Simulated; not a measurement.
# Al6Ni4Gd2, a composed functional: a self-consistent calculation at fixed positions

Program: an electronic-structure code (development build), plane waves with its own PAW datasets. The cell is a known structure type with other elements put in, at an estimated volume. It was generated, and needn't be a real material.

## Input

Lengths are in Å, energies in eV and positions fractional. Keys for the starting density, mixing and convergence are left out.

```yaml
crystal:
  lattice:
    - [5.05267, 3.890948, 0.0]
    - [5.05267, -3.890948, 0.0]
    - [0.0, 0.0, -5.103231]
  atoms:
    - { symbol: Al, position: [0.4758, 0.9178, 0.75] }
    - { symbol: Al, position: [0.5242, 0.0822, 0.25] }
    - { symbol: Al, position: [0.9178, 0.4758, 0.25] }
    - { symbol: Al, position: [0.0822, 0.5242, 0.75] }
    - { symbol: Ni, position: [0.2003, 0.2003, 0.0] }
    - { symbol: Ni, position: [0.7997, 0.7997, 0.5] }
    - { symbol: Ni, position: [0.7997, 0.7997, 0.0] }
    - { symbol: Ni, position: [0.2003, 0.2003, 0.5] }
    - { symbol: Al, position: [0.0601, 0.9399, 0.75] }
    - { symbol: Al, position: [0.9399, 0.0601, 0.25] }
    - { symbol: Gd, position: [0.6538, 0.3462, 0.75] }
    - { symbol: Gd, position: [0.3462, 0.6538, 0.25] }
kpoints:
  mp_grid: { grid: [3, 3, 4], shift: [0.5, 0.5, 0.5] }
magnetization:
  spin_polarized: false
scf:
  occupations: { method: fermi_dirac }
  lower_state_search: "off"
hamiltonian:
  pseudopotentials: { kind: paw }
  xc: { exchange: b88, correlation: pbe }
basis:
  ecutwfc: 420
```

## Result

- Free energy: -45348.1279 eV per cell, -3779.0107 eV per atom (its zero depends on the PAW datasets)
- Energy extrapolated to zero smearing: -45347.2090 eV per cell
- Valence electrons: 126
- k-points at the start of the run: 8
- Spin: not polarised

Electrons near each atom are the smooth valence density's integral over a sphere (radii in Å: Al 1.40, Ni 1.38, Gd 1.40). The spheres may overlap, only waves up to 11 Å⁻¹ are summed, and the values aren't ionic charges.

| Atom | Electrons |
|---|---|
| Al 1 | 2.36 |
| Al 2 | 2.36 |
| Al 3 | 2.36 |
| Al 4 | 2.36 |
| Ni 5 | 17.96 |
| Ni 6 | 17.96 |
| Ni 7 | 17.96 |
| Ni 8 | 17.96 |
| Al 9 | 2.48 |
| Al 10 | 2.48 |
| Gd 11 | 15.81 |
| Gd 12 | 15.81 |

Long-wave Fourier components of the smooth valence density, as its integral over the cell times exp(-iG·r), in electrons:

| h k l | d, Å | Re | Im |
|---|---|---|---|
| 0 1 0 | 6.166 | 6.45 | 0.00 |
| 1 0 0 | 6.166 | 6.45 | 0.00 |
| 1 1 0 | 5.053 | -25.8 | 0.00 |
| 0 1 1 | 3.931 | 18.6 | 0.00 |
| 0 1 -1 | 3.931 | -18.6 | 0.00 |
| 1 0 1 | 3.931 | -18.6 | 0.00 |
| 1 0 -1 | 3.931 | 18.6 | 0.00 |
| 1 -1 0 | 3.891 | 49.0 | 0.00 |
| 1 -1 1 | 3.094 | 20.1 | 0.00 |
| 1 -1 -1 | 3.094 | -20.1 | 0.00 |
| 1 2 0 | 3.091 | -55.3 | 0.00 |
| 2 1 0 | 3.091 | -55.3 | 0.00 |
| 0 2 0 | 3.083 | -50.0 | 0.00 |
| 2 0 0 | 3.083 | -50.0 | 0.00 |

This state isn't known to be the ground state.
